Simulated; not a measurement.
# In4Pd4Ce4, PBE: a self-consistent calculation at fixed positions

Program: an electronic-structure code (development build), plane waves with its own PAW datasets. The cell is a known structure type with other elements put in, at an estimated volume. It was generated, and needn't be a real material.

## Input

Lengths are in Å, energies in eV and positions fractional. Keys for the starting density, mixing and convergence are left out.

```yaml
crystal:
  lattice:
    - [7.630765, 0.0, 0.0]
    - [0.0, 4.761007, 0.0]
    - [0.0, 0.0, 8.079038]
  atoms:
    - { symbol: In, position: [0.301, 0.25, 0.41] }
    - { symbol: In, position: [0.199, 0.75, 0.91] }
    - { symbol: In, position: [0.801, 0.25, 0.09] }
    - { symbol: In, position: [0.699, 0.75, 0.59] }
    - { symbol: Pd, position: [0.199, 0.25, 0.09] }
    - { symbol: Pd, position: [0.301, 0.75, 0.59] }
    - { symbol: Pd, position: [0.699, 0.25, 0.41] }
    - { symbol: Pd, position: [0.801, 0.75, 0.91] }
    - { symbol: Ce, position: [0.0, 0.25, 0.7] }
    - { symbol: Ce, position: [0.5, 0.75, 0.2] }
    - { symbol: Ce, position: [0.5, 0.25, 0.8] }
    - { symbol: Ce, position: [0.0, 0.75, 0.3] }
kpoints:
  mp_grid: { grid: [3, 4, 3], shift: [0.0, 0.0, 0.5] }
magnetization:
  spin_polarized: false
scf:
  occupations: { method: fermi_dirac }
  lower_state_search: "off"
hamiltonian:
  pseudopotentials: { kind: paw }
  xc: pbe
basis:
  ecutwfc: 420
```

## Result

- Free energy: -76592.7600 eV per cell, -6382.7300 eV per atom (its zero depends on the PAW datasets)
- Energy extrapolated to zero smearing: -76592.2078 eV per cell
- Valence electrons: 172
- k-points at the start of the run: 12
- Spin: not polarised

Electrons near each atom are the smooth valence density's integral over a sphere (radii in Å: In 1.40, Pd 1.40, Ce 1.40). The spheres may overlap, only waves up to 11 Å⁻¹ are summed, and the values aren't ionic charges.

| Atom | Electrons |
|---|---|
| In 1 | 11.60 |
| In 2 | 11.60 |
| In 3 | 11.60 |
| In 4 | 11.60 |
| Pd 5 | 17.25 |
| Pd 6 | 17.25 |
| Pd 7 | 17.25 |
| Pd 8 | 17.25 |
| Ce 9 | 9.26 |
| Ce 10 | 9.26 |
| Ce 11 | 9.26 |
| Ce 12 | 9.26 |

Long-wave Fourier components of the smooth valence density, as the integral over the cell of the density times exp(-iG·r), in electrons:

| h k l | d, Å | Re | Im |
|---|---|---|---|
| 1 0 1 | 5.548 | 17.5 | 0.00 |
| 1 0 -1 | 5.548 | 17.5 | 0.00 |
| 0 1 1 | 4.102 | -24.6 | 0.00 |
| 0 1 -1 | 4.102 | 24.6 | 0.00 |
| 0 0 2 | 4.040 | 18.0 | 0.00 |
| 2 0 0 | 3.815 | -47.6 | 0.00 |
| 1 1 1 | 3.613 | -14.4 | 0.00 |
| 1 1 -1 | 3.613 | -14.4 | 0.00 |
| 1 -1 1 | 3.613 | 14.4 | 0.00 |
| 1 -1 -1 | 3.613 | 14.4 | 0.00 |
| 1 0 2 | 3.570 | -15.4 | 0.00 |
| 1 0 -2 | 3.570 | 15.4 | 0.00 |
| 2 0 1 | 3.450 | -5.63 | 0.00 |
| 2 0 -1 | 3.450 | 5.63 | 0.00 |

This state isn't known to be the ground state. Spin polarisation was switched off, and a magnetic state may lie much lower.
